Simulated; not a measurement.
# Cs3GaF6, a composed functional: a self-consistent calculation at fixed positions

Program: an electronic-structure code (development build), plane waves with its own PAW datasets. The cell is strained, with displaced atoms. It was generated, and needn't be a real material.

## Input

Lengths are in Å, energies in eV and positions fractional. Keys for the starting density, mixing and convergence are left out.

```yaml
crystal:
  lattice:
    - [-0.160484, 4.65064, 4.601398]
    - [4.721136, -0.025281, 4.466196]
    - [4.771472, 4.565774, -0.075618]
  atoms:
    - { symbol: Cs, position: [0.715623, 0.769903, 0.718658] }
    - { symbol: Cs, position: [0.246596, 0.268927, 0.279659] }
    - { symbol: Cs, position: [0.014007, 0.952901, 0.982306] }
    - { symbol: Ga, position: [0.501207, 0.500821, 0.493984] }
    - { symbol: F, position: [0.263028, 0.737027, 0.685383] }
    - { symbol: F, position: [0.739561, 0.261663, 0.71682] }
    - { symbol: F, position: [0.733651, 0.27311, 0.283687] }
    - { symbol: F, position: [0.244736, 0.714164, 0.313616] }
    - { symbol: F, position: [0.678027, 0.677435, 0.324233] }
    - { symbol: F, position: [0.32523, 0.275106, 0.754242] }
kpoints:
  mp_grid: { grid: [2, 2, 2], shift: [0, 0, 0] }
magnetization:
  spin_polarized: false
scf:
  occupations: { method: fermi_dirac }
hamiltonian:
  pseudopotentials: { kind: paw }
  xc: { preset: r2scan0, exx: 0.359 }
basis:
  ecutwfc: 500
```

## Result

The hybrid ran on the mesh above. Its free energy and density were then corrected to a 3×4×4 mesh, by adding the change that an r2SCAN run showed between the two meshes.

- Free energy: -25713.4536 eV per cell, -2571.3454 eV per atom (its zero depends on the PAW datasets)
- Valence electrons: 82
- k-points at the start of the run: 8
- Spin: not polarised

Electrons near each atom are the smooth valence density's integral over a sphere (radii in Å: Cs 1.40, Ga 1.40, F 0.96). The spheres may overlap, only waves up to 11 Å⁻¹ are summed, and the values aren't ionic charges.

| Atom | Electrons |
|---|---|
| Cs 1 | 6.69 |
| Cs 2 | 6.69 |
| Cs 3 | 6.78 |
| Ga 4 | 13.28 |
| F 5 | 6.78 |
| F 6 | 6.77 |
| F 7 | 6.74 |
| F 8 | 6.76 |
| F 9 | 6.92 |
| F 10 | 6.77 |

Long-wave Fourier components of the smooth valence density, as its integral over the cell times exp(-iG·r), in electrons:

| h k l | d, Å | Re | Im |
|---|---|---|---|
| 1 0 0 | 5.536 | -13.4 | -0.58 |
| 0 0 1 | 5.404 | -18.0 | 1.01 |
| 0 1 0 | 5.327 | -12.5 | 1.07 |
| 1 1 1 | 5.294 | -15.2 | 1.96 |
| 0 1 1 | 4.822 | 18.9 | 1.57 |
| 1 0 1 | 4.620 | 18.1 | -2.13 |
| 1 1 0 | 4.568 | 21.8 | 1.09 |
| 1 0 -1 | 3.393 | 11.9 | 0.14 |
| 1 -1 0 | 3.375 | 8.18 | -1.70 |
| 1 1 2 | 3.298 | 9.57 | -2.67 |
| 2 1 1 | 3.268 | 12.9 | 2.55 |
| 1 2 1 | 3.245 | 12.1 | 1.86 |
| 0 1 -1 | 3.228 | 11.1 | -7.69 |
| 1 -1 -1 | 2.941 | -3.83 | -1.69 |

This state isn't known to be the ground state.
